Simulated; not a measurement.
# Mo2B2, LDA: a self-consistent calculation at fixed positions

Program: an electronic-structure code (development build), plane waves with its own PAW datasets. The cell is a crystal's, with a point defect. It was generated, and needn't be a real material.

## Input

Lengths are in Å, energies in eV and positions fractional. Keys for the starting density, mixing and convergence are left out.

```yaml
crystal:
  lattice:
    - [-0.00757, 0.091357, 3.315681]
    - [3.465508, -2.234303, 1.584067]
    - [3.508182, 2.28885, -1.600898]
  atoms:
    - { symbol: Mo, position: [0.458957, 0.728056, 0.678654] }
    - { symbol: Mo, position: [0.522987, 0.299988, 0.290859] }
    - { symbol: B, position: [0.783267, 0.688676, 0.299254] }
    - { symbol: B, position: [0.178211, 0.318294, 0.672652] }
kpoints:
  mp_grid: { grid: [6, 5, 5], shift: [0.0, 0.5, 0.0] }
magnetization:
  spin_polarized: false
scf:
  occupations: { method: gaussian, width: 0.1651 }
  lower_state_search: "off"
hamiltonian:
  pseudopotentials: { kind: paw }
  xc: lda
basis:
  ecutwfc: 420
```

## Result

- Free energy: -9984.4158 eV per cell, -2496.1040 eV per atom (its zero depends on the PAW datasets)
- Energy extrapolated to zero smearing: -9984.4057 eV per cell
- Valence electrons: 34
- k-points at the start of the run: 76
- Spin: not polarised

Electrons near each atom are the smooth valence density's integral over a sphere (radii in Å: Mo 1.40, B 1.15). The spheres may overlap, only waves up to 11 Å⁻¹ are summed, and the values aren't ionic charges.

| Atom | Electrons |
|---|---|
| Mo 1 | 12.69 |
| Mo 2 | 12.74 |
| B 3 | 3.03 |
| B 4 | 2.99 |

Long-wave Fourier components of the smooth valence density, as the integral over the cell of the density times exp(-iG·r), in electrons:

| h k l | d, Å | Re | Im |
|---|---|---|---|
| 0 0 1 | 3.873 | -8.04 | -0.76 |
| 0 1 0 | 3.817 | -5.66 | 0.41 |
| 0 1 1 | 3.486 | -11.4 | 0.13 |
| 1 0 -1 | 2.998 | -0.39 | -0.20 |
| 1 1 0 | 2.985 | 3.75 | -0.48 |
| 1 0 0 | 2.764 | -12.9 | -0.67 |
| 1 1 -1 | 2.621 | -11.8 | 1.67 |
| 0 1 -1 | 2.304 | 9.59 | -1.88 |
| 1 1 1 | 2.171 | 7.48 | 0.55 |
| 1 -1 -1 | 2.161 | 9.68 | 0.49 |
| 1 0 -2 | 2.108 | 8.85 | -1.14 |
| 0 1 2 | 2.088 | 7.08 | 0.69 |
| 1 2 0 | 2.082 | 7.85 | -0.81 |
| 0 2 1 | 2.062 | 6.16 | -0.55 |

This state isn't known to be the ground state.
